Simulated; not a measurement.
# Cr2Se2, RPBE +U with spin-orbit coupling: a self-consistent calculation at fixed positions

Program: an electronic-structure code (development build), plane waves with its own PAW datasets. The cell is a known structure type with other elements put in, at an estimated volume. It was generated, and needn't be a real material.

## Input

Lengths are in Å, energies in eV and positions fractional. Keys for the starting density, mixing and convergence are left out.

```yaml
crystal:
  lattice:
    - [3.6113, 0.0, 0.0]
    - [-1.80565, 3.127483, 0.0]
    - [0.0, 0.0, 6.026515]
  atoms:
    - { symbol: Cr, position: [0.0, 0.0, 0.0], spin: 3, spin_axis: [0.0, 0.0, 1.0] }
    - { symbol: Cr, position: [0.0, 0.0, 0.5], spin: 3, spin_axis: [0.0, 0.0, 1.0] }
    - { symbol: Se, position: [0.33333, 0.66667, 0.25] }
    - { symbol: Se, position: [0.66666, 0.33333, 0.75] }
kpoints:
  mp_grid: { grid: [6, 6, 3], shift: [0.0, 0.0, 0.0] }
magnetization:
  noncollinear: true
  spin_orbit: true
scf:
  occupations: { method: fermi_dirac }
hamiltonian:
  pseudopotentials: { kind: paw_fr }
  xc: rpbe
  hubbard:
    projectors: all-electron-ortho-atomic
    sites: [{ species: Cr, l: d, u_eff: 4.62 }]
basis:
  ecutwfc: 420
```

## Result

- Free energy: -17712.5918 eV per cell, -4428.1479 eV per atom (its zero depends on the PAW datasets)
- Energy extrapolated to zero smearing: -17712.5767 eV per cell
- Valence electrons: 60
- k-points at the start of the run: 14
- Spin: spinor wavefunctions
- Total spin moment of the cell: about (0.0, 0.0, 8.0) μB

Electrons near each atom are the smooth valence density's integral over a sphere (radii in Å: Cr 1.40, Se 1.40). The spheres may overlap, only waves up to 11 Å⁻¹ are summed, and the values aren't ionic charges. The spin moments are the program's own, under a smooth weight round each atom that overlaps its neighbours', so an atom can show some of a neighbour's spin and they needn't add up to the total.

| Atom | Electrons | Spin moment (x, y, z), μB |
|---|---|---|
| Cr 1 | 13.34 | 0.00, 0.00, 3.56 |
| Cr 2 | 13.34 | 0.00, 0.00, 3.56 |
| Se 3 | 15.32 | 0.00, 0.00, -0.08 |
| Se 4 | 15.32 | 0.00, 0.00, -0.08 |

Eigenvalues of the Hubbard occupation matrices (spin and orbital together):

- Cr 1 3d: 0.03 0.03 0.04 0.12 0.12 0.80 0.80 0.98 0.98 0.99
- Cr 2 3d: 0.03 0.03 0.04 0.12 0.12 0.80 0.80 0.98 0.98 0.99

Long-wave Fourier components of the smooth valence density, as its integral over the cell times exp(-iG·r), in electrons:

| h k l | d, Å | Re | Im |
|---|---|---|---|
| 0 1 0 | 3.127 | 8.14 | 0.00 |
| 1 0 0 | 3.127 | 8.14 | 0.00 |
| 1 -1 0 | 3.127 | 8.14 | 0.00 |
| 0 0 2 | 3.013 | -2.99 | 0.00 |
| 0 1 1 | 2.776 | 17.9 | 0.00 |
| 0 1 -1 | 2.776 | -17.9 | 0.00 |
| 1 0 1 | 2.776 | -17.9 | 0.00 |
| 1 0 -1 | 2.776 | 17.9 | 0.00 |
| 1 -1 1 | 2.776 | 17.9 | 0.00 |
| 1 -1 -1 | 2.776 | -17.9 | 0.00 |
| 0 1 2 | 2.170 | 23.0 | 0.00 |
| 0 1 -2 | 2.170 | 23.0 | 0.00 |
| 1 0 2 | 2.170 | 23.0 | 0.00 |
| 1 0 -2 | 2.170 | 23.0 | 0.00 |

This state isn't known to be the ground state.
